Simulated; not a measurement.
# Cs2Au2Br4, PBE: a self-consistent calculation at fixed positions

Program: an electronic-structure code (development build), plane waves with its own PAW datasets. The cell is a known structure type with other elements put in, then strained and with its atoms displaced. It was generated, and needn't be a real material.

## Input

Lengths are in Å, energies in eV and positions fractional. Keys for the starting density, mixing and convergence are left out.

```yaml
crystal:
  lattice:
    - [0.101437, 4.390298, -0.15803]
    - [9.730011, -1.97462, -0.017358]
    - [0.057617, 0.205404, -5.996229]
  atoms:
    - { symbol: Cs, position: [0.586349, 0.161788, 0.748621] }
    - { symbol: Cs, position: [0.436695, 0.836899, 0.242233] }
    - { symbol: Au, position: [0.217919, 0.398996, 0.256248] }
    - { symbol: Au, position: [0.789868, 0.605297, 0.755788] }
    - { symbol: Br, position: [0.933028, 0.856013, 0.755501] }
    - { symbol: Br, position: [0.069904, 0.139861, 0.250715] }
    - { symbol: Br, position: [0.234728, 0.442767, 0.750398] }
    - { symbol: Br, position: [0.787575, 0.56464, 0.24401] }
kpoints:
  mp_grid: { grid: [4, 2, 3], shift: [0.5, 0.0, 0.0] }
magnetization:
  spin_polarized: false
scf:
  occupations: { method: fermi_dirac, width: 0.0528 }
  lower_state_search: "off"
hamiltonian:
  pseudopotentials: { kind: paw }
  xc: pbe
basis:
  ecutwfc: 420
```

## Result

- Free energy: -48779.3811 eV per cell, -6097.4226 eV per atom (its zero depends on the PAW datasets)
- Energy extrapolated to zero smearing: -48779.3811 eV per cell
- Valence electrons: 84
- k-points at the start of the run: 12
- Spin: not polarised

Electrons near each atom are the smooth valence density's integral over a sphere (radii in Å: Cs 1.40, Au 1.40, Br 1.40). The spheres may overlap, only waves up to 11 Å⁻¹ are summed, and the values aren't ionic charges.

| Atom | Electrons |
|---|---|
| Cs 1 | 6.69 |
| Cs 2 | 6.70 |
| Au 3 | 17.73 |
| Au 4 | 17.78 |
| Br 5 | 6.16 |
| Br 6 | 6.13 |
| Br 7 | 6.08 |
| Br 8 | 6.08 |

Long-wave Fourier components of the smooth valence density, as its integral over the cell times exp(-iG·r), in electrons:

| h k l | d, Å | Re | Im |
|---|---|---|---|
| 0 1 0 | 9.772 | -24.4 | 0.81 |
| 0 0 1 | 5.984 | 0.61 | 0.00 |
| 0 1 1 | 5.143 | -13.4 | 1.35 |
| 0 1 -1 | 5.065 | 13.5 | 1.14 |
| 0 2 0 | 4.886 | 8.43 | -0.66 |
| 1 0 0 | 4.314 | 7.57 | 0.30 |
| 1 -1 0 | 4.233 | 13.7 | 0.25 |
| 0 2 1 | 3.817 | 20.9 | -1.34 |
| 0 2 -1 | 3.753 | -20.9 | -0.12 |
| 1 1 0 | 3.712 | -23.9 | 1.23 |
| 1 0 1 | 3.626 | -25.7 | 1.49 |
| 1 -1 1 | 3.564 | 24.5 | -1.31 |
| 1 -2 0 | 3.561 | -26.1 | -0.01 |
| 1 0 -1 | 3.386 | 24.5 | 0.65 |

This state isn't known to be the ground state.
